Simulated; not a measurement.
# Sn4Ge4Ca2, PBE: a self-consistent calculation at fixed positions

Program: an electronic-structure code (development build), plane waves with its own PAW datasets. The cell is disordered. It was generated, and needn't be a real material.

## Input

Lengths are in Å, energies in eV and positions fractional. Keys for the starting density, mixing and convergence are left out.

```yaml
crystal:
  lattice:
    - [6.363082, -0.738772, -1.305211]
    - [-0.932869, 6.945779, -0.916808]
    - [1.584291, -0.429052, 5.720372]
  atoms:
    - { symbol: Sn, position: [0.897086, 0.067761, 0.481747] }
    - { symbol: Sn, position: [0.970425, 0.655782, 0.55488] }
    - { symbol: Sn, position: [0.507735, 0.606999, 0.034125] }
    - { symbol: Sn, position: [0.648415, 0.337502, 0.268217] }
    - { symbol: Ge, position: [0.269769, 0.079438, 0.925606] }
    - { symbol: Ge, position: [0.540822, 0.6768, 0.57963] }
    - { symbol: Ge, position: [0.8885, 0.870129, 0.009855] }
    - { symbol: Ge, position: [0.601572, 0.279058, 0.723525] }
    - { symbol: Ca, position: [0.342389, 0.953636, 0.370901] }
    - { symbol: Ca, position: [0.036437, 0.416537, 0.929041] }
kpoints:
  mp_grid: { grid: [3, 3, 3], shift: [0.5, 0.0, 0.5] }
magnetization:
  spin_polarized: false
scf:
  occupations: { method: fermi_dirac }
  lower_state_search: "off"
hamiltonian:
  pseudopotentials: { kind: paw }
  xc: pbe
basis:
  ecutwfc: 420
```

## Result

- Free energy: -44910.2569 eV per cell, -4491.0257 eV per atom (its zero depends on the PAW datasets)
- Energy extrapolated to zero smearing: -44910.1592 eV per cell
- Valence electrons: 132
- k-points at the start of the run: 14
- Spin: not polarised

Electrons near each atom are the smooth valence density's integral over a sphere (radii in Å: Sn 1.40, Ge 1.40, Ca 1.40). The spheres may overlap, only waves up to 11 Å⁻¹ are summed, and the values aren't ionic charges.

| Atom | Electrons |
|---|---|
| Sn 1 | 12.20 |
| Sn 2 | 12.23 |
| Sn 3 | 12.31 |
| Sn 4 | 12.30 |
| Ge 5 | 12.73 |
| Ge 6 | 12.71 |
| Ge 7 | 12.75 |
| Ge 8 | 12.87 |
| Ca 9 | 8.53 |
| Ca 10 | 8.47 |

Long-wave Fourier components of the smooth valence density, as its integral over the cell times exp(-iG·r), in electrons:

| h k l | d, Å | Re | Im |
|---|---|---|---|
| 0 1 0 | 6.735 | 1.11 | 2.56 |
| 1 0 0 | 6.384 | -8.51 | 17.2 |
| 0 0 1 | 5.788 | -0.40 | 9.05 |
| 1 -1 0 | 5.187 | 13.2 | -18.5 |
| 0 1 -1 | 4.963 | -1.80 | -0.89 |
| 1 0 1 | 4.348 | 2.50 | -11.0 |
| 1 -1 1 | 4.294 | 17.2 | -0.46 |
| 1 0 -1 | 4.231 | -1.98 | -13.4 |
| 1 1 0 | 4.226 | 16.6 | -6.45 |
| 0 1 1 | 3.978 | 1.63 | -8.45 |
| 1 1 -1 | 3.627 | -5.70 | 8.38 |
| 1 -1 -1 | 3.540 | 13.1 | -3.82 |
| 0 2 0 | 3.368 | -2.31 | -9.98 |
| 1 -2 0 | 3.263 | 25.8 | -25.6 |

This state isn't known to be the ground state.
